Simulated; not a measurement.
# Lu2Sb2O8, a composed functional: a self-consistent calculation at fixed positions

Program: an electronic-structure code (development build), plane waves with its own PAW datasets. The cell is a known structure type with other elements put in, at an estimated volume. It was generated, and needn't be a real material.

## Input

Lengths are in Å, energies in eV and positions fractional. Keys for the starting density, mixing and convergence are left out.

```yaml
crystal:
  lattice:
    - [-3.574446, 3.574446, 3.203062]
    - [3.574446, -3.574446, 3.203062]
    - [3.574446, 3.574446, -3.203062]
  atoms:
    - { symbol: Lu, position: [0.875, 0.125, 0.75] }
    - { symbol: Lu, position: [0.125, 0.875, 0.25] }
    - { symbol: Sb, position: [0.625, 0.375, 0.25] }
    - { symbol: Sb, position: [0.375, 0.625, 0.75] }
    - { symbol: O, position: [0.6322, 0.1989, 0.4333] }
    - { symbol: O, position: [0.1989, 0.2656, 0.5667] }
    - { symbol: O, position: [0.2656, 0.1989, 0.0667] }
    - { symbol: O, position: [0.1989, 0.6322, 0.9333] }
    - { symbol: O, position: [0.3678, 0.8011, 0.5667] }
    - { symbol: O, position: [0.8011, 0.3678, 0.0667] }
    - { symbol: O, position: [0.7344, 0.8011, 0.9333] }
    - { symbol: O, position: [0.8011, 0.7344, 0.4333] }
kpoints:
  mp_grid: { grid: [4, 4, 4], shift: [0.0, 0.0, 0.0] }
magnetization:
  spin_polarized: false
scf:
  occupations: { method: fermi_dirac }
  lower_state_search: "off"
hamiltonian:
  pseudopotentials: { kind: paw }
  xc: { exchange: r2scan, correlation: pbesol }
basis:
  ecutwfc: 500
```

## Result

- Free energy: -47092.7961 eV per cell, -3924.3997 eV per atom (its zero depends on the PAW datasets)
- Energy extrapolated to zero smearing: -47092.7961 eV per cell
- Valence electrons: 128
- k-points at the start of the run: 13
- Spin: not polarised

Electrons near each atom are the smooth valence density's integral over a sphere (radii in Å: Lu 1.40, Sb 1.40, O 0.95). The spheres may overlap, only waves up to 11 Å⁻¹ are summed, and the values aren't ionic charges.

| Atom | Electrons |
|---|---|
| Lu 1 | 22.76 |
| Lu 2 | 22.76 |
| Sb 3 | 15.66 |
| Sb 4 | 15.66 |
| O 5 | 5.94 |
| O 6 | 5.94 |
| O 7 | 5.94 |
| O 8 | 5.94 |
| O 9 | 5.94 |
| O 10 | 5.94 |
| O 11 | 5.94 |
| O 12 | 5.94 |

Long-wave Fourier components of the smooth valence density, as its integral over the cell times exp(-iG·r), in electrons:

| h k l | d, Å | Re | Im |
|---|---|---|---|
| 0 1 0 | 4.771 | 11.8 | 0.00 |
| 0 1 -1 | 4.771 | -11.8 | 0.00 |
| 1 0 0 | 4.771 | 11.8 | 0.00 |
| 1 0 -1 | 4.771 | 11.8 | 0.00 |
| 1 -1 1 | 3.574 | -63.6 | 0.00 |
| 1 -1 -1 | 3.574 | 63.6 | 0.00 |
| 0 1 1 | 2.861 | 1.08 | 0.00 |
| 0 1 -2 | 2.861 | -1.08 | 0.00 |
| 1 0 1 | 2.861 | -1.08 | 0.00 |
| 1 0 -2 | 2.861 | -1.08 | 0.00 |
| 1 -2 0 | 2.861 | -1.08 | 0.00 |
| 1 -2 1 | 2.861 | -1.08 | 0.00 |
| 2 -1 0 | 2.861 | -1.08 | 0.00 |
| 2 -1 -1 | 2.861 | 1.08 | 0.00 |

This state isn't known to be the ground state.
